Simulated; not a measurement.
# Fe2C2O6, PBE: a self-consistent calculation at fixed positions

Program: an electronic-structure code (development build), plane waves with its own PAW datasets. The cell is strained, with displaced atoms. It was generated, and needn't be a real material.

## Input

Lengths are in Å, energies in eV and positions fractional. Keys for the starting density, mixing and convergence are left out.

```yaml
crystal:
  lattice:
    - [4.497685, -0.040241, -0.010558]
    - [-2.283692, 3.935851, 0.014792]
    - [-2.270859, 1.336184, 4.474923]
  atoms:
    - { symbol: Fe, position: [0.025954, 0.007165, 0.003195] }
    - { symbol: Fe, position: [0.513297, 0.470322, 0.505605] }
    - { symbol: C, position: [0.254824, 0.735481, 0.749628] }
    - { symbol: C, position: [0.740988, 0.235358, 0.264275] }
    - { symbol: O, position: [0.494263, 0.748729, 0.723126] }
    - { symbol: O, position: [0.252879, 0.073794, 0.74637] }
    - { symbol: O, position: [0.961291, 0.487201, 0.732161] }
    - { symbol: O, position: [0.481991, 0.209574, 0.28541] }
    - { symbol: O, position: [0.763771, 0.008311, 0.237416] }
    - { symbol: O, position: [0.057263, 0.559024, 0.261092] }
kpoints:
  mp_grid: { grid: [5, 5, 4], shift: [0.0, 0.5, 0.0] }
magnetization:
  spin_polarized: false
scf:
  occupations: { method: fermi_dirac }
  lower_state_search: "off"
hamiltonian:
  pseudopotentials: { kind: paw }
  xc: pbe
basis:
  ecutwfc: 420
```

## Result

- Free energy: -12858.4882 eV per cell, -1285.8488 eV per atom (its zero depends on the PAW datasets)
- Energy extrapolated to zero smearing: -12858.4589 eV per cell
- Valence electrons: 76
- k-points at the start of the run: 51
- Spin: not polarised

Electrons near each atom are the smooth valence density's integral over a sphere (radii in Å: Fe 1.40, C 1.06, O 0.95). The spheres may overlap, only waves up to 11 Å⁻¹ are summed, and the values aren't ionic charges.

| Atom | Electrons |
|---|---|
| Fe 1 | 16.41 |
| Fe 2 | 16.80 |
| C 3 | 6.44 |
| C 4 | 6.70 |
| O 5 | 6.27 |
| O 6 | 5.84 |
| O 7 | 6.15 |
| O 8 | 6.26 |
| O 9 | 6.20 |
| O 10 | 5.86 |

Long-wave Fourier components of the smooth valence density, as its integral over the cell times exp(-iG·r), in electrons:

| h k l | d, Å | Re | Im |
|---|---|---|---|
| 0 0 1 | 4.466 | -2.93 | 0.25 |
| 1 -1 -1 | 3.778 | 1.20 | -0.09 |
| 0 1 0 | 3.753 | 1.24 | -3.85 |
| 1 0 0 | 3.716 | -0.35 | -2.36 |
| 0 1 1 | 3.387 | 15.2 | -0.93 |
| 1 -1 0 | 3.380 | 11.1 | -4.64 |
| 1 0 -1 | 3.353 | 14.3 | -1.50 |
| 1 -1 -2 | 2.558 | 26.9 | -2.76 |
| 0 1 -1 | 2.539 | 28.7 | 4.28 |
| 1 0 1 | 2.531 | 29.7 | -3.04 |
| 1 -2 -1 | 2.275 | 13.5 | -7.75 |
| 2 -1 -1 | 2.249 | 9.79 | -6.07 |
| 1 1 0 | 2.240 | 13.1 | 0.74 |
| 0 0 2 | 2.233 | -4.22 | -1.48 |

This state isn't known to be the ground state.
